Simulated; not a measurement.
# Pt2Rh4, r2SCAN: a self-consistent calculation at fixed positions

Program: an electronic-structure code (development build), plane waves with its own PAW datasets. The cell is a known structure type with other elements put in, at an estimated volume. It was generated, and needn't be a real material.

## Input

Lengths are in Å, energies in eV and positions fractional. Keys for the starting density, mixing and convergence are left out.

```yaml
crystal:
  lattice:
    - [4.99480569, 0.0, 0.0]
    - [0.0, 5.05159083, 0.0]
    - [0.0, 0.0, 3.49391485]
  atoms:
    - { symbol: Pt, position: [0.0, 0.0, 0.0] }
    - { symbol: Pt, position: [0.5, 0.5, 0.5] }
    - { symbol: Rh, position: [0.29, 0.31, 0.0] }
    - { symbol: Rh, position: [0.71, 0.69, 0.0] }
    - { symbol: Rh, position: [0.79, 0.19, 0.5] }
    - { symbol: Rh, position: [0.21, 0.81, 0.5] }
kpoints:
  mp_grid: { grid: [4, 4, 5], shift: [0.0, 0.0, 0.5] }
magnetization:
  spin_polarized: false
scf:
  occupations: { method: fermi_dirac }
  lower_state_search: "off"
hamiltonian:
  pseudopotentials: { kind: paw }
  xc: r2scan
basis:
  ecutwfc: 500
```

## Result

- Free energy: -50719.3987 eV per cell, -8453.2331 eV per atom (its zero depends on the PAW datasets)
- Energy extrapolated to zero smearing: -50719.2653 eV per cell
- Valence electrons: 104
- k-points at the start of the run: 27
- Spin: not polarised

Electrons near each atom are the smooth valence density's integral over a sphere (radii in Å: Pt 1.40, Rh 1.40). The spheres may overlap, only waves up to 11 Å⁻¹ are summed, and the values aren't ionic charges.

| Atom | Electrons |
|---|---|
| Pt 1 | 18.75 |
| Pt 2 | 18.75 |
| Rh 3 | 17.20 |
| Rh 4 | 17.20 |
| Rh 5 | 17.20 |
| Rh 6 | 17.20 |

Long-wave Fourier components of the smooth valence density, as its integral over the cell times exp(-iG·r), in electrons:

| h k l | d, Å | Re | Im |
|---|---|---|---|
| 1 1 0 | 3.552 | 29.1 | 0.00 |
| 1 -1 0 | 3.552 | 29.1 | 0.00 |
| 0 1 1 | 2.874 | 5.54 | 0.00 |
| 0 1 -1 | 2.874 | 5.54 | 0.00 |
| 1 0 1 | 2.863 | 10.4 | 0.00 |
| 1 0 -1 | 2.863 | 10.4 | 0.00 |
| 0 2 0 | 2.526 | -8.48 | 0.00 |
| 2 0 0 | 2.497 | -13.7 | 0.00 |
| 1 1 1 | 2.491 | -32.3 | 0.00 |
| 1 1 -1 | 2.491 | -32.3 | 0.00 |
| 1 -1 1 | 2.491 | 32.3 | 0.00 |
| 1 -1 -1 | 2.491 | 32.3 | 0.00 |
| 1 2 0 | 2.254 | 21.1 | 0.00 |
| 1 -2 0 | 2.254 | -21.1 | 0.00 |

This state isn't known to be the ground state.
